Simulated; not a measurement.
# Pt3Ni3, a composed functional: a self-consistent calculation at fixed positions

Program: an electronic-structure code (development build), plane waves with its own PAW datasets. The cell is a known structure type with other elements put in, at an estimated volume. It was generated, and needn't be a real material.

## Input

Lengths are in Å, energies in eV and positions fractional. Keys for the starting density, mixing and convergence are left out.

```yaml
crystal:
  lattice:
    - [4.388679, 2.533809, 0.971966]
    - [-4.388679, 2.533809, 0.971966]
    - [0.0, -5.067609, 0.971966]
  atoms:
    - { symbol: Pt, position: [0.714, 0.36, 0.714] }
    - { symbol: Pt, position: [0.714, 0.714, 0.36] }
    - { symbol: Pt, position: [0.36, 0.714, 0.714] }
    - { symbol: Ni, position: [0.0, 0.264, 0.0] }
    - { symbol: Ni, position: [0.0, 0.0, 0.264] }
    - { symbol: Ni, position: [0.264, 0.0, 0.0] }
kpoints:
  mp_grid: { grid: [4, 4, 4], shift: [0, 0, 0] }
magnetization:
  spin_polarized: false
scf:
  occupations: { method: fermi_dirac }
hamiltonian:
  pseudopotentials: { kind: paw }
  xc:
    exchange: pbe
    correlation: pbe
    exx: { coeff: 0.273, omega: 0.152 }
basis:
  ecutwfc: 420
```

## Result

The hybrid ran on the mesh above. Its free energy and density were then corrected to a 7×7×7 mesh, by adding the change that a PBE run showed between the two meshes.

- Free energy: -55075.2841 eV per cell, -9179.2140 eV per atom (its zero depends on the PAW datasets)
- Valence electrons: 108
- k-points at the start of the run: 13
- Spin: not polarised

Electrons near each atom are the smooth valence density's integral over a sphere (radii in Å: Pt 1.40, Ni 1.38). The spheres may overlap, only waves up to 11 Å⁻¹ are summed, and the values aren't ionic charges.

| Atom | Electrons |
|---|---|
| Pt 1 | 18.20 |
| Pt 2 | 18.20 |
| Pt 3 | 18.20 |
| Ni 4 | 20.23 |
| Ni 5 | 20.23 |
| Ni 6 | 20.23 |

Long-wave Fourier components of the smooth valence density, as its integral over the cell times exp(-iG·r), in electrons:

| h k l | d, Å | Re | Im |
|---|---|---|---|
| 0 1 -1 | 4.389 | 9.88 | 0.00 |
| 1 0 -1 | 4.389 | 9.88 | 0.00 |
| 1 -1 0 | 4.389 | 9.88 | 0.00 |
| 0 0 1 | 2.723 | 14.2 | -1.31 |
| 1 0 0 | 2.723 | 14.2 | -1.31 |
| 0 1 0 | 2.723 | 14.2 | -1.31 |
| 1 1 -2 | 2.534 | -27.9 | -3.87 |
| 1 -2 1 | 2.534 | -27.9 | -3.87 |
| 2 -1 -1 | 2.534 | -27.9 | 3.87 |
| 1 -1 1 | 2.313 | -6.02 | -27.4 |
| 1 -1 -1 | 2.313 | -6.02 | 27.4 |
| 1 1 -1 | 2.313 | -6.02 | -27.4 |
| 0 2 -2 | 2.194 | -7.50 | 0.00 |
| 2 0 -2 | 2.194 | -7.50 | 0.00 |

This state isn't known to be the ground state.
